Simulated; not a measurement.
# Li2SnTeO6, a composed functional: a self-consistent calculation at fixed positions

Program: an electronic-structure code (development build), plane waves with its own PAW datasets. The cell is a known structure type with other elements put in, at an estimated volume. It was generated, and needn't be a real material.

## Input

Lengths are in Å, energies in eV and positions fractional. Keys for the starting density, mixing and convergence are left out.

```yaml
crystal:
  lattice:
    - [2.545048, 4.40815, 0.0]
    - [-2.545048, 4.40815, 0.0]
    - [0.0, -2.938767, 4.868327]
  atoms:
    - { symbol: Li, position: [0.30167, 0.30167, 0.90501] }
    - { symbol: Li, position: [0.03233, 0.03233, 0.09699] }
    - { symbol: Sn, position: [0.50701, 0.50701, 0.52103] }
    - { symbol: Te, position: [0.82695, 0.82695, 0.48085] }
    - { symbol: O, position: [0.873, 0.617, 0.725] }
    - { symbol: O, position: [0.235, 0.873, 0.725] }
    - { symbol: O, position: [0.617, 0.235, 0.725] }
    - { symbol: O, position: [0.103, 0.455, 0.275] }
    - { symbol: O, position: [0.717, 0.103, 0.275] }
    - { symbol: O, position: [0.455, 0.717, 0.275] }
kpoints:
  mp_grid: { grid: [4, 4, 4], shift: [0.0, 0.0, 0.0] }
magnetization:
  spin_polarized: false
scf:
  occupations: { method: fermi_dirac }
  lower_state_search: "off"
hamiltonian:
  pseudopotentials: { kind: paw }
  xc: { exchange: { pbe: 0.1, rpbe: 0.9 }, correlation: lyp }
basis:
  ecutwfc: 420
```

## Result

- Free energy: -16839.6109 eV per cell, -1683.9611 eV per atom (its zero depends on the PAW datasets)
- Energy extrapolated to zero smearing: -16839.6109 eV per cell
- Valence electrons: 72
- k-points at the start of the run: 14
- Spin: not polarised

Electrons near each atom are the smooth valence density's integral over a sphere (radii in Å: Li 1.40, Sn 1.40, Te 1.40, O 0.95). The spheres may overlap, only waves up to 11 Å⁻¹ are summed, and the values aren't ionic charges.

| Atom | Electrons |
|---|---|
| Li 1 | 2.95 |
| Li 2 | 3.00 |
| Sn 3 | 13.70 |
| Te 4 | 15.15 |
| O 5 | 5.84 |
| O 6 | 5.84 |
| O 7 | 5.84 |
| O 8 | 5.83 |
| O 9 | 5.83 |
| O 10 | 5.83 |

Long-wave Fourier components of the smooth valence density, as the integral over the cell of the density times exp(-iG·r), in electrons:

| h k l | d, Å | Re | Im |
|---|---|---|---|
| 0 0 1 | 4.868 | -24.2 | -0.05 |
| 1 1 -1 | 4.220 | -4.96 | -10.6 |
| 0 1 0 | 4.220 | -4.96 | 10.6 |
| 1 0 0 | 4.220 | -4.96 | 10.6 |
| 0 1 -1 | 3.774 | 5.31 | -10.9 |
| 1 0 -1 | 3.774 | 5.31 | -10.9 |
| 1 1 0 | 3.774 | 5.31 | 10.9 |
| 0 1 1 | 2.812 | 5.17 | -11.0 |
| 1 0 1 | 2.812 | 5.17 | -11.0 |
| 1 1 -2 | 2.812 | 5.17 | 11.0 |
| 1 2 -1 | 2.545 | 6.82 | 0.08 |
| 1 -1 0 | 2.545 | 6.82 | 0.08 |
| 2 1 -1 | 2.545 | 6.82 | -0.08 |
| 0 1 -2 | 2.435 | -1.57 | 4.29 |

This state isn't known to be the ground state.
